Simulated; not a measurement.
# OsAl2Li, PBE: a self-consistent calculation at fixed positions

Program: an electronic-structure code (development build), plane waves with its own PAW datasets. The cell is a known structure type with other elements put in, then strained and with its atoms displaced. It was generated, and needn't be a real material.

## Input

Lengths are in Å, energies in eV and positions fractional. Keys for the starting density, mixing and convergence are left out.

```yaml
crystal:
  lattice:
    - [-0.003356, 2.948426, 3.130637]
    - [2.909568, -0.027369, 3.15465]
    - [2.929305, 2.992177, -0.047107]
  atoms:
    - { symbol: Os, position: [0.505882, 0.492929, 0.510904] }
    - { symbol: Al, position: [0.29231, 0.249837, 0.247532] }
    - { symbol: Al, position: [0.771794, 0.764566, 0.749863] }
    - { symbol: Li, position: [0.039067, 0.984119, 0.96596] }
kpoints:
  mp_grid: { grid: [5, 5, 5], shift: [0.0, 0.5, 0.5] }
magnetization:
  spin_polarized: false
scf:
  occupations: { method: fermi_dirac }
  lower_state_search: "off"
hamiltonian:
  pseudopotentials: { kind: paw }
  xc: pbe
basis:
  ecutwfc: 420
```

## Result

- Free energy: -12665.5775 eV per cell, -3166.3944 eV per atom (its zero depends on the PAW datasets)
- Energy extrapolated to zero smearing: -12665.5432 eV per cell
- Valence electrons: 25
- k-points at the start of the run: 63
- Spin: not polarised

Electrons near each atom are the smooth valence density's integral over a sphere (radii in Å: Os 1.40, Al 1.40, Li 1.40). The spheres may overlap, only waves up to 11 Å⁻¹ are summed, and the values aren't ionic charges.

| Atom | Electrons |
|---|---|
| Os 1 | 15.07 |
| Al 2 | 2.40 |
| Al 3 | 2.40 |
| Li 4 | 3.25 |

Long-wave Fourier components of the smooth valence density, as its integral over the cell times exp(-iG·r), in electrons:

| h k l | d, Å | Re | Im |
|---|---|---|---|
| 0 0 1 | 3.527 | -8.54 | 1.20 |
| 0 1 0 | 3.496 | -8.38 | -0.27 |
| 1 0 0 | 3.461 | -8.56 | -0.13 |
| 1 1 1 | 3.457 | -8.34 | 0.76 |
| 1 1 0 | 3.166 | 10.3 | 0.17 |
| 1 0 1 | 2.983 | 9.96 | -0.80 |
| 0 1 1 | 2.921 | 9.74 | 0.41 |
| 0 1 -1 | 2.197 | 7.36 | 0.48 |
| 1 0 -1 | 2.155 | 7.01 | -0.49 |
| 2 1 1 | 2.147 | 7.07 | -0.79 |
| 1 2 1 | 2.139 | 7.02 | 0.19 |
| 1 1 2 | 2.093 | 6.69 | -0.25 |
| 1 -1 0 | 2.082 | 6.63 | -0.93 |
| 1 1 -1 | 1.901 | -3.17 | -0.90 |

This state isn't known to be the ground state.
